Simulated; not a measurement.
# Sm6N2In2, PBE: a self-consistent calculation at fixed positions

Program: an electronic-structure code (development build), plane waves with its own PAW datasets. The cell is disordered. It was generated, and needn't be a real material.

## Input

Lengths are in Å, energies in eV and positions fractional. Keys for the starting density, mixing and convergence are left out.

```yaml
crystal:
  lattice:
    - [5.74003, -1.692269, -0.525134]
    - [-1.083294, 6.547234, 0.87078]
    - [-0.44753, -0.23208, 7.430953]
  atoms:
    - { symbol: Sm, position: [0.585561, 0.446181, 0.125869] }
    - { symbol: Sm, position: [0.065228, 0.476083, 0.934572] }
    - { symbol: Sm, position: [0.567019, 0.643804, 0.712226] }
    - { symbol: Sm, position: [0.552026, 0.993747, 0.975131] }
    - { symbol: Sm, position: [0.643701, 0.130315, 0.516061] }
    - { symbol: Sm, position: [0.071199, 0.96361, 0.175009] }
    - { symbol: "N", position: [0.573552, 0.477684, 0.444367] }
    - { symbol: "N", position: [0.073446, 0.231407, 0.404253] }
    - { symbol: In, position: [0.398473, 0.705824, 0.317347] }
    - { symbol: In, position: [0.997083, 0.618663, 0.487137] }
kpoints:
  mp_grid: { grid: [4, 3, 3], shift: [0.0, 0.5, 0.0] }
magnetization:
  spin_polarized: false
scf:
  occupations: { method: fermi_dirac }
  lower_state_search: "off"
hamiltonian:
  pseudopotentials: { kind: paw }
  xc: pbe
basis:
  ecutwfc: 420
```

## Result

- Free energy: -61401.6580 eV per cell, -6140.1658 eV per atom (its zero depends on the PAW datasets)
- Energy extrapolated to zero smearing: -61399.5537 eV per cell
- Valence electrons: 132
- k-points at the start of the run: 19
- Spin: not polarised

Electrons near each atom are the smooth valence density's integral over a sphere (radii in Å: Sm 1.40, N 1.02, In 1.40). The spheres may overlap, only waves up to 11 Å⁻¹ are summed, and the values aren't ionic charges.

| Atom | Electrons |
|---|---|
| Sm 1 | 13.90 |
| Sm 2 | 13.78 |
| Sm 3 | 13.83 |
| Sm 4 | 13.85 |
| Sm 5 | 13.75 |
| Sm 6 | 13.77 |
| N 7 | 4.71 |
| N 8 | 4.37 |
| In 9 | 11.73 |
| In 10 | 11.61 |

Long-wave Fourier components of the smooth valence density, as the integral over the cell of the density times exp(-iG·r), in electrons:

| h k l | d, Å | Re | Im |
|---|---|---|---|
| 0 0 1 | 7.368 | 1.12 | -15.6 |
| 0 1 0 | 5.996 | -13.8 | 10.9 |
| 1 0 0 | 5.364 | -17.3 | 9.01 |
| 1 -1 0 | 5.298 | -11.2 | 4.44 |
| 0 1 1 | 4.782 | 2.78 | -10.3 |
| 1 -1 -1 | 4.634 | 14.6 | 9.30 |
| 1 0 -1 | 4.555 | 10.4 | -1.69 |
| 0 1 -1 | 4.530 | 5.19 | 4.37 |
| 1 0 1 | 4.147 | -9.94 | -11.3 |
| 1 -1 1 | 4.032 | -9.58 | -8.09 |
| 0 0 2 | 3.684 | 18.9 | -0.49 |
| 1 1 0 | 3.342 | 6.88 | -3.01 |
| 1 -2 0 | 3.295 | -4.43 | -2.63 |
| 1 -1 -2 | 3.255 | -14.5 | 17.5 |

This state isn't known to be the ground state. Spin polarisation was switched off, and a magnetic state may lie much lower.
